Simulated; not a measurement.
# Br5TeK2, r2SCAN: a self-consistent calculation at fixed positions

Program: an electronic-structure code (development build), plane waves with its own PAW datasets. The cell is a crystal's, with a point defect. It was generated, and needn't be a real material.

## Input

Lengths are in Å, energies in eV and positions fractional. Keys for the starting density, mixing and convergence are left out.

```yaml
crystal:
  lattice:
    - [-0.035562, 5.398136, 5.378212]
    - [5.385844, -0.033969, 5.376619]
    - [5.38103, 5.391729, -0.029155]
  atoms:
    - { symbol: Br, position: [0.234957, 0.756214, 0.249356] }
    - { symbol: Br, position: [0.25368, 0.743587, 0.753364] }
    - { symbol: Br, position: [0.754109, 0.241813, 0.766634] }
    - { symbol: Br, position: [0.243026, 0.250716, 0.76411] }
    - { symbol: Br, position: [0.75351, 0.753315, 0.241997] }
    - { symbol: Te, position: [0.002666, 0.994743, 0.99619] }
    - { symbol: K, position: [0.249955, 0.250117, 0.250661] }
    - { symbol: K, position: [0.750354, 0.742865, 0.751833] }
kpoints:
  mp_grid: { grid: [3, 3, 3], shift: [0.5, 0.0, 0.5] }
magnetization:
  spin_polarized: false
scf:
  occupations: { method: fermi_dirac }
  lower_state_search: "off"
hamiltonian:
  pseudopotentials: { kind: paw }
  xc: r2scan
total_charge: -1
basis:
  ecutwfc: 500
```

## Result

- Free energy: -24048.2243 eV per cell, -3006.0280 eV per atom (its zero depends on the PAW datasets)
- Energy extrapolated to zero smearing: -24048.2195 eV per cell
- Valence electrons: 70
- k-points at the start of the run: 14
- Spin: not polarised

Electrons near each atom are the smooth valence density's integral over a sphere (radii in Å: Br 1.40, Te 1.40, K 1.40). The spheres may overlap, only waves up to 11 Å⁻¹ are summed, and the values aren't ionic charges.

| Atom | Electrons |
|---|---|
| Br 1 | 6.14 |
| Br 2 | 6.19 |
| Br 3 | 6.15 |
| Br 4 | 6.12 |
| Br 5 | 6.13 |
| Te 6 | 14.12 |
| K 7 | 7.77 |
| K 8 | 7.77 |

Long-wave Fourier components of the smooth valence density, as its integral over the cell times exp(-iG·r), in electrons:

| h k l | d, Å | Re | Im |
|---|---|---|---|
| 1 0 0 | 6.254 | 14.7 | -6.07 |
| 0 1 0 | 6.252 | 13.8 | 6.30 |
| 0 0 1 | 6.244 | 15.3 | 6.13 |
| 1 1 1 | 6.199 | 14.4 | 6.37 |
| 1 0 1 | 5.412 | 4.70 | 0.05 |
| 0 1 1 | 5.401 | 15.1 | -0.56 |
| 1 1 0 | 5.392 | 4.61 | 0.47 |
| 1 -1 0 | 3.837 | 18.9 | -0.44 |
| 0 1 -1 | 3.829 | 11.0 | 0.20 |
| 1 0 -1 | 3.827 | 18.8 | 0.24 |
| 2 1 1 | 3.810 | 11.0 | 0.17 |
| 1 1 2 | 3.809 | 18.8 | 0.89 |
| 1 2 1 | 3.805 | 18.7 | 1.17 |
| 1 -1 1 | 3.271 | 9.31 | -3.48 |

This state isn't known to be the ground state.
